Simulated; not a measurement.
# B2Sn6Li2Hg2, BLYP: a self-consistent calculation at fixed positions

Program: an electronic-structure code (development build), plane waves with its own PAW datasets. The cell is a known structure type with other elements put in, at an estimated volume. It was generated, and needn't be a real material.

## Input

Lengths are in Å, energies in eV and positions fractional. Keys for the starting density, mixing and convergence are left out.

```yaml
crystal:
  lattice:
    - [2.439946, 4.9538, 3.224883]
    - [7.508547, 0.0, 0.0]
    - [-0.040537, 0.159314, -6.449766]
  atoms:
    - { symbol: B, position: [0.1958, 0.734, 0.9317] }
    - { symbol: B, position: [0.8042, 0.266, 0.0683] }
    - { symbol: Sn, position: [0.3716, 0.8183, 0.8583] }
    - { symbol: Sn, position: [0.6284, 0.1817, 0.1417] }
    - { symbol: Sn, position: [0.2702, 0.6993, 0.2222] }
    - { symbol: Sn, position: [0.7298, 0.3007, 0.7778] }
    - { symbol: Li, position: [0.434, 0.334, 0.367] }
    - { symbol: Li, position: [0.566, 0.666, 0.633] }
    - { symbol: Hg, position: [0.15638, 0.23398, 0.74216] }
    - { symbol: Hg, position: [0.84362, 0.76602, 0.25784] }
    - { symbol: Sn, position: [0.0426, 0.322, 0.287] }
    - { symbol: Sn, position: [0.9574, 0.678, 0.713] }
kpoints:
  mp_grid: { grid: [4, 3, 4], shift: [0.0, 0.0, 0.5] }
magnetization:
  spin_polarized: false
scf:
  occupations: { method: fermi_dirac, width: 0.0108 }
  lower_state_search: "off"
hamiltonian:
  pseudopotentials: { kind: paw }
  xc: blyp
basis:
  ecutwfc: 420
```

## Result

- Free energy: -64621.8264 eV per cell, -5385.1522 eV per atom (its zero depends on the PAW datasets)
- Energy extrapolated to zero smearing: -64621.8255 eV per cell
- Valence electrons: 136
- k-points at the start of the run: 24
- Spin: not polarised

Electrons near each atom are the smooth valence density's integral over a sphere (radii in Å: B 1.15, Sn 1.40, Li 1.40, Hg 1.40). The spheres may overlap, only waves up to 11 Å⁻¹ are summed, and the values aren't ionic charges.

| Atom | Electrons |
|---|---|
| B 1 | 4.92 |
| B 2 | 4.92 |
| Sn 3 | 12.91 |
| Sn 4 | 12.91 |
| Sn 5 | 12.98 |
| Sn 6 | 12.98 |
| Li 7 | 3.48 |
| Li 8 | 3.48 |
| Hg 9 | 18.81 |
| Hg 10 | 18.81 |
| Sn 11 | 12.94 |
| Sn 12 | 12.94 |

Long-wave Fourier components of the smooth valence density, as its integral over the cell times exp(-iG·r), in electrons:

| h k l | d, Å | Re | Im |
|---|---|---|---|
| 0 1 0 | 6.766 | -7.83 | 0.00 |
| 0 0 1 | 5.492 | 12.7 | 0.00 |
| 1 0 -1 | 5.370 | -25.2 | 0.00 |
| 1 1 0 | 5.280 | -5.36 | 0.00 |
| 1 0 0 | 5.032 | 18.8 | 0.00 |
| 0 1 1 | 4.822 | 21.1 | 0.00 |
| 1 1 -1 | 4.821 | -10.5 | 0.00 |
| 0 1 -1 | 3.864 | -5.16 | 0.00 |
| 1 -1 -1 | 3.780 | -27.6 | 0.00 |
| 1 2 0 | 3.629 | -16.6 | 0.00 |
| 1 -1 0 | 3.394 | -12.6 | 0.00 |
| 0 2 0 | 3.383 | -69.9 | 0.00 |
| 1 1 1 | 3.244 | 35.8 | 0.00 |
| 1 2 -1 | 3.243 | -1.60 | 0.00 |

This state isn't known to be the ground state.
